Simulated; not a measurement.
# Rb2Pa2F12, BLYP: a self-consistent calculation at fixed positions

Program: an electronic-structure code (development build), plane waves with its own PAW datasets. The cell matches entry 1008938 of the Crystallography Open Database, at 0.989 times its volume per atom.

## Input

Lengths are in Å, energies in eV and positions fractional. Keys for the starting density, mixing and convergence are left out.

```yaml
crystal:
  lattice:
    - [4.00914507, 5.99008107, 0.0]
    - [4.00914507, -5.99008107, 0.0]
    - [0.0, 0.0, -5.83894671]
  atoms:
    - { symbol: Rb, position: [0.25, 0.75, 0.5468] }
    - { symbol: Rb, position: [0.75, 0.25, 0.4532] }
    - { symbol: Pa, position: [0.5, 0.0, 0.0] }
    - { symbol: Pa, position: [0.0, 0.5, 0.0] }
    - { symbol: F, position: [0.4294, 0.5706, 0.8541] }
    - { symbol: F, position: [0.0706, 0.9294, 0.8541] }
    - { symbol: F, position: [0.5706, 0.4294, 0.1459] }
    - { symbol: F, position: [0.9294, 0.0706, 0.1459] }
    - { symbol: F, position: [0.6855, 0.9263, 0.7524] }
    - { symbol: F, position: [0.8145, 0.5737, 0.7524] }
    - { symbol: F, position: [0.9263, 0.6855, 0.2476] }
    - { symbol: F, position: [0.5737, 0.8145, 0.2476] }
    - { symbol: F, position: [0.3145, 0.0737, 0.2476] }
    - { symbol: F, position: [0.1855, 0.4263, 0.2476] }
    - { symbol: F, position: [0.0737, 0.3145, 0.7524] }
    - { symbol: F, position: [0.4263, 0.1855, 0.7524] }
kpoints:
  mp_grid: { grid: [3, 3, 3], shift: [0.5, 0.5, 0.0] }
magnetization:
  spin_polarized: false
scf:
  occupations: { method: fermi_dirac }
  lower_state_search: "off"
hamiltonian:
  pseudopotentials: { kind: paw }
  xc: blyp
basis:
  ecutwfc: 420
```

## Result

- Free energy: -43658.8320 eV per cell, -2728.6770 eV per atom (its zero depends on the PAW datasets)
- Energy extrapolated to zero smearing: -43658.7799 eV per cell
- Valence electrons: 128
- k-points at the start of the run: 8
- Spin: not polarised

Electrons near each atom are the smooth valence density's integral over a sphere (radii in Å: Rb 1.40, Pa 1.40, F 0.96). The spheres may overlap, only waves up to 11 Å⁻¹ are summed, and the values aren't ionic charges.

| Atom | Electrons |
|---|---|
| Rb 1 | 7.51 |
| Rb 2 | 7.51 |
| Pa 3 | 9.65 |
| Pa 4 | 9.65 |
| F 5 | 6.54 |
| F 6 | 6.54 |
| F 7 | 6.54 |
| F 8 | 6.54 |
| F 9 | 6.64 |
| F 10 | 6.64 |
| F 11 | 6.64 |
| F 12 | 6.64 |
| F 13 | 6.64 |
| F 14 | 6.64 |
| F 15 | 6.64 |
| F 16 | 6.64 |

Long-wave Fourier components of the smooth valence density, as the integral over the cell of the density times exp(-iG·r), in electrons:

| h k l | d, Å | Re | Im |
|---|---|---|---|
| 1 -1 0 | 5.990 | -12.2 | 0.00 |
| 0 0 1 | 5.839 | 22.1 | 0.00 |
| 0 1 1 | 4.391 | -0.31 | 0.00 |
| 0 1 -1 | 4.391 | 0.31 | 0.00 |
| 1 0 1 | 4.391 | 0.31 | 0.00 |
| 1 0 -1 | 4.391 | -0.31 | 0.00 |
| 1 -1 1 | 4.181 | 6.50 | 0.00 |
| 1 -1 -1 | 4.181 | 6.50 | 0.00 |
| 1 1 0 | 4.009 | -15.3 | 0.00 |
| 0 2 0 | 3.332 | 14.3 | 0.00 |
| 2 0 0 | 3.332 | 14.3 | 0.00 |
| 1 1 1 | 3.305 | -6.43 | 0.00 |
| 1 1 -1 | 3.305 | -6.43 | 0.00 |
| 1 -2 1 | 3.049 | 3.12 | 0.00 |

This state isn't known to be the ground state.
